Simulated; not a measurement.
# Pb2SrAl2, a composed functional: a self-consistent calculation at fixed positions

Program: an electronic-structure code (development build), plane waves with its own PAW datasets. The cell is disordered. It was generated, and needn't be a real material.

## Input

Lengths are in Å, energies in eV and positions fractional. Keys for the starting density, mixing and convergence are left out.

```yaml
crystal:
  lattice:
    - [5.250593, 1.161509, 0.169566]
    - [0.019505, 5.371637, 0.425959]
    - [0.308231, 0.432768, 4.123375]
  atoms:
    - { symbol: Pb, position: [0.797141, 0.362567, 0.528775] }
    - { symbol: Pb, position: [0.345763, 0.173306, 0.558883] }
    - { symbol: Sr, position: [0.022607, 0.862085, 0.304181] }
    - { symbol: Al, position: [0.340308, 0.583099, 0.813513] }
    - { symbol: Al, position: [0.733886, 0.660953, 0.949527] }
kpoints:
  mp_grid: { grid: [4, 4, 5], shift: [0.0, 0.0, 0.5] }
magnetization:
  spin_polarized: false
scf:
  occupations: { method: fermi_dirac, width: 0.0205 }
  lower_state_search: "off"
hamiltonian:
  pseudopotentials: { kind: paw }
  xc: { exchange: r2scan, correlation: pbe }
basis:
  ecutwfc: 500
```

## Result

- Free energy: -28470.4706 eV per cell, -5694.0941 eV per atom (its zero depends on the PAW datasets)
- Energy extrapolated to zero smearing: -28470.4695 eV per cell
- Valence electrons: 44
- k-points at the start of the run: 42
- Spin: not polarised

Electrons near each atom are the smooth valence density's integral over a sphere (radii in Å: Pb 1.40, Sr 1.40, Al 1.40). The spheres may overlap, only waves up to 11 Å⁻¹ are summed, and the values aren't ionic charges.

| Atom | Electrons |
|---|---|
| Pb 1 | 12.43 |
| Pb 2 | 12.22 |
| Sr 3 | 8.30 |
| Al 4 | 2.27 |
| Al 5 | 2.34 |

Long-wave Fourier components of the smooth valence density, as its integral over the cell times exp(-iG·r), in electrons:

| h k l | d, Å | Re | Im |
|---|---|---|---|
| 1 0 0 | 5.226 | 3.16 | 0.71 |
| 0 1 0 | 5.188 | 0.22 | -10.2 |
| 1 1 0 | 4.125 | 0.40 | -3.09 |
| 0 0 1 | 4.071 | -19.0 | 0.93 |
| 0 1 1 | 3.485 | 7.01 | 9.44 |
| 1 0 1 | 3.361 | 0.70 | -7.23 |
| 1 -1 0 | 3.356 | -0.24 | -14.8 |
| 1 1 1 | 3.235 | 5.46 | -0.79 |
| 1 0 -1 | 3.081 | -0.55 | 5.10 |
| 0 1 -1 | 2.980 | -6.21 | 14.1 |
| 1 -1 -1 | 2.650 | 3.26 | 10.8 |
| 1 1 -1 | 2.648 | -1.50 | 8.03 |
| 2 0 0 | 2.613 | -4.11 | 8.67 |
| 0 2 0 | 2.594 | -5.21 | 4.36 |

This state isn't known to be the ground state.
